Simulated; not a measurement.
# Si4Tm2, PBE +U: a self-consistent calculation at fixed positions

Program: an electronic-structure code (development build), plane waves with its own PAW datasets. The cell matches entry 1541214 of the Crystallography Open Database, at 0.963 times its volume per atom.

## Input

Lengths are in Å, energies in eV and positions fractional. Keys for the starting density, mixing and convergence are left out.

```yaml
crystal:
  lattice:
    - [7.42610544, 0.0, 0.0]
    - [-1.85652636, 3.2156024, 0.0]
    - [0.0, 0.0, 4.01918206]
  atoms:
    - { symbol: Si, position: [0.16665, 0.6667, 0.5] }
    - { symbol: Si, position: [0.66665, 0.6667, 0.5] }
    - { symbol: Si, position: [0.3333, 0.3333, 0.5] }
    - { symbol: Si, position: [0.8333, 0.3333, 0.5] }
    - { symbol: Tm, position: [0.0, 0.0, 0.0], spin: 2.0 }
    - { symbol: Tm, position: [0.5, 0.0, 0.0], spin: -2.0 }
kpoints:
  mp_grid: { grid: [3, 6, 5], shift: [0.5, 0.0, 0.5] }
magnetization:
  spin_polarized: true
scf:
  occupations: { method: fermi_dirac }
hamiltonian:
  pseudopotentials: { kind: paw }
  xc: pbe
  hubbard: { projectors: atomic, sites: [{ species: Tm, l: f, u_eff: 2.3 }] }
basis:
  ecutwfc: 420
```

## Result

- Free energy: -28367.0899 eV per cell, -4727.8483 eV per atom (its zero depends on the PAW datasets)
- Energy extrapolated to zero smearing: -28367.0575 eV per cell
- Valence electrons: 62
- k-points at the start of the run: 46 (the crystal's symmetry wasn't imposed)
- Spin: collinear
- Total spin moment of the cell: about 0.0 μB

Electrons near each atom are the smooth valence density's integral over a sphere (radii in Å: Si 1.40, Tm 1.40). The spheres may overlap, only waves up to 11 Å⁻¹ are summed, and the values aren't ionic charges. The spin moments are the program's own, from other spheres that don't overlap.

| Atom | Electrons | Spin moment, μB |
|---|---|---|
| Si 1 | 4.17 | 0.00 |
| Si 2 | 4.17 | 0.00 |
| Si 3 | 4.17 | 0.00 |
| Si 4 | 4.17 | 0.00 |
| Tm 5 | 21.18 | 1.17 |
| Tm 6 | 21.18 | -1.17 |

Long-wave Fourier components of the smooth valence density, as its integral over the cell times exp(-iG·r), in electrons:

| h k l | d, Å | Re | Im |
|---|---|---|---|
| 0 0 1 | 4.019 | 28.5 | 0.00 |
| 0 1 0 | 3.216 | 30.1 | 0.00 |
| 2 0 0 | 3.216 | 30.1 | 0.00 |
| 2 -1 0 | 3.216 | 30.1 | 0.00 |
| 0 1 1 | 2.511 | 29.3 | 0.00 |
| 0 1 -1 | 2.511 | 29.2 | 0.00 |
| 2 0 1 | 2.511 | 29.3 | 0.00 |
| 2 0 -1 | 2.511 | 29.3 | 0.00 |
| 2 -1 1 | 2.511 | 29.3 | 0.00 |
| 2 -1 -1 | 2.511 | 29.2 | 0.00 |
| 0 0 2 | 2.010 | 23.5 | 0.00 |
| 2 1 0 | 1.857 | 21.1 | 0.00 |
| 2 -2 0 | 1.857 | 21.1 | 0.00 |
| 4 -1 0 | 1.857 | 21.1 | 0.00 |

This state isn't known to be the ground state. An open f shell has many self-consistent states, and a run often ends in a higher one.
